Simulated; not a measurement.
# Pb4In4Ca2, r2SCAN: a self-consistent calculation at fixed positions

Program: an electronic-structure code (development build), plane waves with its own PAW datasets. The cell is a known structure type with other elements put in, then strained and with its atoms displaced. It was generated, and needn't be a real material.

## Input

Lengths are in Å, energies in eV and positions fractional. Keys for the starting density, mixing and convergence are left out.

```yaml
crystal:
  lattice:
    - [4.37817, -0.057526, 0.090183]
    - [-2.238904, 3.895843, -0.057658]
    - [0.385369, -0.062004, 18.08087]
  atoms:
    - { symbol: Pb, position: [0.312162, 0.678872, 0.161629] }
    - { symbol: Pb, position: [0.64498, 0.372685, 0.691653] }
    - { symbol: Pb, position: [0.323365, 0.649282, 0.328462] }
    - { symbol: Pb, position: [0.693929, 0.342381, 0.836152] }
    - { symbol: In, position: [0.361991, 0.666529, 0.61581] }
    - { symbol: In, position: [0.710134, 0.352623, 0.11599] }
    - { symbol: In, position: [0.291688, 0.621318, 0.887152] }
    - { symbol: In, position: [0.798514, 0.383232, 0.406177] }
    - { symbol: Ca, position: [0.95674, 0.984203, 0.012295] }
    - { symbol: Ca, position: [0.990378, 0.040103, 0.513418] }
kpoints:
  mp_grid: { grid: [5, 5, 1], shift: [0.5, 0.0, 0.0] }
magnetization:
  spin_polarized: false
scf:
  occupations: { method: fermi_dirac }
  lower_state_search: "off"
hamiltonian:
  pseudopotentials: { kind: paw }
  xc: r2scan
basis:
  ecutwfc: 500
```

## Result

- Free energy: -73770.6420 eV per cell, -7377.0642 eV per atom (its zero depends on the PAW datasets)
- Energy extrapolated to zero smearing: -73770.5294 eV per cell
- Valence electrons: 128
- k-points at the start of the run: 13
- Spin: not polarised

Electrons near each atom are the smooth valence density's integral over a sphere (radii in Å: Pb 1.40, In 1.40, Ca 1.40). The spheres may overlap, only waves up to 11 Å⁻¹ are summed, and the values aren't ionic charges.

| Atom | Electrons |
|---|---|
| Pb 1 | 12.30 |
| Pb 2 | 12.19 |
| Pb 3 | 12.17 |
| Pb 4 | 12.36 |
| In 5 | 11.61 |
| In 6 | 11.80 |
| In 7 | 11.70 |
| In 8 | 11.71 |
| Ca 9 | 8.38 |
| Ca 10 | 8.43 |

Long-wave Fourier components of the smooth valence density, as its integral over the cell times exp(-iG·r), in electrons:

| h k l | d, Å | Re | Im |
|---|---|---|---|
| 0 0 1 | 18.069 | 1.96 | 2.09 |
| 0 0 2 | 9.034 | -1.28 | -1.89 |
| 0 0 3 | 6.023 | -4.97 | -5.99 |
| 0 0 4 | 4.517 | -37.1 | 1.27 |
| 0 1 0 | 3.866 | -31.7 | 1.23 |
| 1 -1 0 | 3.850 | -25.6 | 6.56 |
| 1 -1 1 | 3.796 | 7.56 | 2.80 |
| 0 1 -1 | 3.785 | -8.90 | 2.12 |
| 0 1 1 | 3.776 | 9.41 | -1.97 |
| 1 0 0 | 3.766 | -11.2 | 3.14 |
| 1 -1 -1 | 3.735 | -11.8 | -9.73 |
| 1 0 1 | 3.711 | -8.60 | -6.17 |
| 1 0 -1 | 3.662 | 6.36 | 7.13 |
| 0 0 5 | 3.614 | -6.66 | -0.07 |

This state isn't known to be the ground state.
